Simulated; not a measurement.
# AgPb, r2SCAN: a self-consistent calculation at fixed positions

Program: an electronic-structure code (development build), plane waves with its own PAW datasets. The cell is a known structure type with other elements put in, at an estimated volume. It was generated, and needn't be a real material.

## Input

Lengths are in Å, energies in eV and positions fractional. Keys for the starting density, mixing and convergence are left out.

```yaml
crystal:
  lattice:
    - [0.0, 3.006388, 3.006388]
    - [3.006388, 0.0, 3.006388]
    - [3.006388, 3.006388, 0.0]
  atoms:
    - { symbol: Ag, position: [0.0, 0.0, 0.0] }
    - { symbol: Pb, position: [0.5, 0.5, 0.5] }
kpoints:
  mp_grid: { grid: [5, 5, 5], shift: [0.0, 0.0, 0.0] }
magnetization:
  spin_polarized: false
scf:
  occupations: { method: fermi_dirac, width: 0.0668 }
  lower_state_search: "off"
hamiltonian:
  pseudopotentials: { kind: paw }
  xc: r2scan
basis:
  ecutwfc: 500
```

## Result

- Free energy: -19524.2727 eV per cell, -9762.1363 eV per atom (its zero depends on the PAW datasets)
- Energy extrapolated to zero smearing: -19524.2591 eV per cell
- Valence electrons: 33
- k-points at the start of the run: 10
- Spin: not polarised

Electrons near each atom are the smooth valence density's integral over a sphere (radii in Å: Ag 1.40, Pb 1.40). The spheres may overlap, only waves up to 11 Å⁻¹ are summed, and the values aren't ionic charges.

| Atom | Electrons |
|---|---|
| Ag 1 | 18.03 |
| Pb 2 | 11.97 |

Long-wave Fourier components of the smooth valence density, as its integral over the cell times exp(-iG·r), in electrons:

| h k l | d, Å | Re | Im |
|---|---|---|---|
| 0 0 1 | 3.471 | 5.34 | 0.00 |
| 0 1 0 | 3.471 | 5.34 | 0.00 |
| 1 0 0 | 3.471 | 5.34 | 0.00 |
| 1 1 1 | 3.471 | 5.34 | 0.00 |
| 0 1 1 | 3.006 | 20.1 | 0.00 |
| 1 0 1 | 3.006 | 20.1 | 0.00 |
| 1 1 0 | 3.006 | 20.1 | 0.00 |
| 0 1 -1 | 2.126 | 13.8 | 0.00 |
| 1 0 -1 | 2.126 | 13.8 | 0.00 |
| 1 1 2 | 2.126 | 13.8 | 0.00 |
| 1 2 1 | 2.126 | 13.8 | 0.00 |
| 1 -1 0 | 2.126 | 13.8 | 0.00 |
| 2 1 1 | 2.126 | 13.8 | 0.00 |
| 1 1 -1 | 1.813 | 3.68 | 0.00 |

This state isn't known to be the ground state.
